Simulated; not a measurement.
# Ti2Cl2O2, PBE +U: a self-consistent calculation at fixed positions

Program: an electronic-structure code (development build), plane waves with its own PAW datasets. The cell is strained, with displaced atoms. It was generated, and needn't be a real material.

## Input

Lengths are in Å, energies in eV and positions fractional. Keys for the starting density, mixing and convergence are left out.

```yaml
crystal:
  lattice:
    - [3.898465, 0.029231, 0.046425]
    - [0.026069, 3.434344, -0.025714]
    - [0.098363, -0.061091, 8.485443]
  atoms:
    - { symbol: Ti, position: [0.999748, 0.469783, 0.114864], spin: -1.0 }
    - { symbol: Ti, position: [0.514782, 0.96562, 0.87851], spin: -1.0 }
    - { symbol: Cl, position: [0.978915, 0.003423, 0.296555] }
    - { symbol: Cl, position: [0.426839, 0.495431, 0.708951] }
    - { symbol: O, position: [0.964312, 0.986713, 0.946745] }
    - { symbol: O, position: [0.487613, 0.542867, 0.053872] }
kpoints:
  mp_grid: { grid: [5, 5, 2], shift: [0.0, 0.5, 0.0] }
magnetization:
  spin_polarized: true
scf:
  occupations: { method: fermi_dirac }
  lower_state_search: "off"
hamiltonian:
  pseudopotentials: { kind: paw }
  xc: pbe
  hubbard:
    projectors: all-electron-ortho-atomic
    sites: [{ species: Ti, l: d, u_eff: 6.46 }]
basis:
  ecutwfc: 420
```

## Result

- Free energy: -8293.5103 eV per cell, -1382.2517 eV per atom (its zero depends on the PAW datasets)
- Valence electrons: 50
- Spin: collinear
- Total spin moment of the cell: about -2.0 μB

Electrons near each atom are the smooth valence density's integral over a sphere (radii in Å: Ti 1.40, Cl 1.28, O 0.95). The spheres may overlap, only waves up to 11 Å⁻¹ are summed, and the values aren't ionic charges. The spin moments are the program's own, from other spheres that don't overlap.

| Atom | Electrons | Spin moment, μB |
|---|---|---|
| Ti 1 | 11.11 | -0.71 |
| Ti 2 | 11.35 | -0.66 |
| Cl 3 | 6.39 | 0.00 |
| Cl 4 | 6.42 | 0.00 |
| O 5 | 5.80 | 0.03 |
| O 6 | 5.78 | 0.03 |

Long-wave Fourier components of the smooth valence density, as its integral over the cell times exp(-iG·r), in electrons:

| h k l | d, Å | Re | Im |
|---|---|---|---|
| 0 0 1 | 8.483 | 23.7 | 0.36 |
| 0 0 2 | 4.242 | 1.33 | 0.35 |
| 1 0 0 | 3.897 | 0.33 | 0.09 |
| 1 0 1 | 3.574 | 1.30 | -14.0 |
| 1 0 -1 | 3.510 | -1.46 | 16.9 |
| 0 1 0 | 3.434 | 0.14 | 1.73 |
| 0 1 -1 | 3.200 | 1.53 | -3.73 |
| 0 1 1 | 3.167 | -1.92 | 7.18 |
| 1 0 2 | 2.904 | -2.04 | -3.72 |
| 1 0 -2 | 2.837 | 2.72 | 6.64 |
| 0 0 3 | 2.828 | 0.96 | -0.77 |
| 0 1 -2 | 2.689 | 1.81 | -19.7 |
| 0 1 2 | 2.650 | -2.39 | 21.8 |
| 1 1 0 | 2.596 | 0.57 | 0.04 |

This state isn't known to be the ground state.
